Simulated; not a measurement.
# Hg2Yb, PBE: a self-consistent calculation at fixed positions

Program: an electronic-structure code (development build), plane waves with its own PAW datasets. The cell matches entry 1523875 of the Crystallography Open Database, at 0.964 times its volume per atom.

## Input

Lengths are in Å, energies in eV and positions fractional. Keys for the starting density, mixing and convergence are left out.

```yaml
crystal:
  lattice:
    - [4.83709192, 0.0, 0.0]
    - [-2.41854596, 4.18904411, 0.0]
    - [0.0, 0.0, 3.49147934]
  atoms:
    - { symbol: Hg, position: [0.3333, 0.6667, 0.46] }
    - { symbol: Hg, position: [0.6667, 0.3333, 0.54] }
    - { symbol: Yb, position: [0.0, 0.0, 0.0] }
kpoints:
  mp_grid: { grid: [4, 4, 5], shift: [0.0, 0.0, 0.5] }
magnetization:
  spin_polarized: false
scf:
  occupations: { method: fermi_dirac }
  lower_state_search: "off"
hamiltonian:
  pseudopotentials: { kind: paw }
  xc: pbe
basis:
  ecutwfc: 420
```

## Result

- Free energy: -41423.0445 eV per cell, -13807.6815 eV per atom (its zero depends on the PAW datasets)
- Energy extrapolated to zero smearing: -41422.9820 eV per cell
- Valence electrons: 64
- k-points at the start of the run: 27
- Spin: not polarised

Electrons near each atom are the smooth valence density's integral over a sphere (radii in Å: Hg 1.40, Yb 1.40). The spheres may overlap, only waves up to 11 Å⁻¹ are summed, and the values aren't ionic charges.

| Atom | Electrons |
|---|---|
| Hg 1 | 18.70 |
| Hg 2 | 18.70 |
| Yb 3 | 22.01 |

Long-wave Fourier components of the smooth valence density, as the integral over the cell of the density times exp(-iG·r), in electrons:

| h k l | d, Å | Re | Im |
|---|---|---|---|
| 1 -1 0 | 4.189 | 3.71 | 0.00 |
| 1 0 0 | 4.189 | 3.73 | 0.00 |
| 0 1 0 | 4.189 | 3.73 | 0.00 |
| 0 0 1 | 3.491 | -9.29 | 0.00 |
| 1 -1 1 | 2.682 | 31.1 | 0.00 |
| 1 -1 -1 | 2.682 | 21.4 | 0.00 |
| 0 1 1 | 2.682 | 31.1 | 0.00 |
| 0 1 -1 | 2.682 | 21.3 | 0.00 |
| 1 0 1 | 2.682 | 21.3 | 0.00 |
| 1 0 -1 | 2.682 | 31.1 | 0.00 |
| 2 -1 0 | 2.418 | 34.2 | 0.00 |
| 1 -2 0 | 2.418 | 34.2 | 0.00 |
| 1 1 0 | 2.418 | 34.2 | 0.00 |
| 2 -2 0 | 2.095 | 4.26 | 0.00 |

This state isn't known to be the ground state.
